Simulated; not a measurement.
# V2F4, ωPBEh: a self-consistent calculation at fixed positions

Program: an electronic-structure code (development build), plane waves with its own PAW datasets. The cell is a known structure type with other elements put in, at an estimated volume. It was generated, and needn't be a real material.

## Input

Lengths are in Å, energies in eV and positions fractional. Keys for the starting density, mixing and convergence are left out.

```yaml
crystal:
  lattice:
    - [4.78114771, 0.0, 0.0]
    - [0.0, 4.78114771, 0.0]
    - [0.0, 0.0, 3.23787269]
  atoms:
    - { symbol: V, position: [0.0, 0.0, 0.0], spin: 2.0 }
    - { symbol: V, position: [0.5, 0.5, 0.5], spin: -2.0 }
    - { symbol: F, position: [0.306, 0.306, 0.0], spin: 0.0 }
    - { symbol: F, position: [0.194, 0.806, 0.5], spin: 0.0 }
    - { symbol: F, position: [0.694, 0.694, 0.0], spin: 0.0 }
    - { symbol: F, position: [0.806, 0.194, 0.5], spin: 0.0 }
kpoints:
  mp_grid: { grid: [4, 4, 6], shift: [0, 0, 0] }
magnetization:
  spin_polarized: true
scf:
  occupations: { method: fermi_dirac }
hamiltonian:
  pseudopotentials: { kind: paw }
  xc: wpbeh
basis:
  ecutwfc: 420
```

## Result

- Free energy: -9065.4544 eV per cell, -1510.9091 eV per atom (its zero depends on the PAW datasets)
- Energy extrapolated to zero smearing: -9065.4544 eV per cell
- Valence electrons: 54
- k-points at the start of the run: 28
- Spin: collinear
- Total spin moment of the cell: about 0.0 μB

Electrons near each atom are the smooth valence density's integral over a sphere (radii in Å: V 1.40, F 0.96). The spheres may overlap, only waves up to 11 Å⁻¹ are summed, and the values aren't ionic charges. The spin moments are the program's own, from other spheres that don't overlap.

| Atom | Electrons | Spin moment, μB |
|---|---|---|
| V 1 | 12.24 | 2.27 |
| V 2 | 12.24 | -2.27 |
| F 3 | 6.79 | -0.01 |
| F 4 | 6.79 | 0.01 |
| F 5 | 6.79 | -0.01 |
| F 6 | 6.79 | 0.01 |

Long-wave Fourier components of the smooth valence density, as its integral over the cell times exp(-iG·r), in electrons:

| h k l | d, Å | Re | Im |
|---|---|---|---|
| 1 1 0 | 3.381 | 20.7 | 0.00 |
| 1 -1 0 | 3.381 | 20.7 | 0.00 |
| 0 1 1 | 2.681 | 8.39 | 0.00 |
| 0 1 -1 | 2.681 | 8.39 | 0.00 |
| 1 0 1 | 2.681 | 8.39 | 0.00 |
| 1 0 -1 | 2.681 | 8.39 | 0.00 |
| 0 2 0 | 2.391 | -0.34 | 0.00 |
| 2 0 0 | 2.391 | -0.34 | 0.00 |
| 1 1 1 | 2.338 | -16.4 | 0.00 |
| 1 1 -1 | 2.338 | -16.4 | 0.00 |
| 1 -1 1 | 2.338 | 16.4 | 0.00 |
| 1 -1 -1 | 2.338 | 16.4 | 0.00 |
| 1 2 0 | 2.138 | 10.5 | 0.00 |
| 1 -2 0 | 2.138 | -10.5 | 0.00 |

This state isn't known to be the ground state. A hybrid can settle in a wrong state on a partly filled d or f shell, so these values are doubtful.
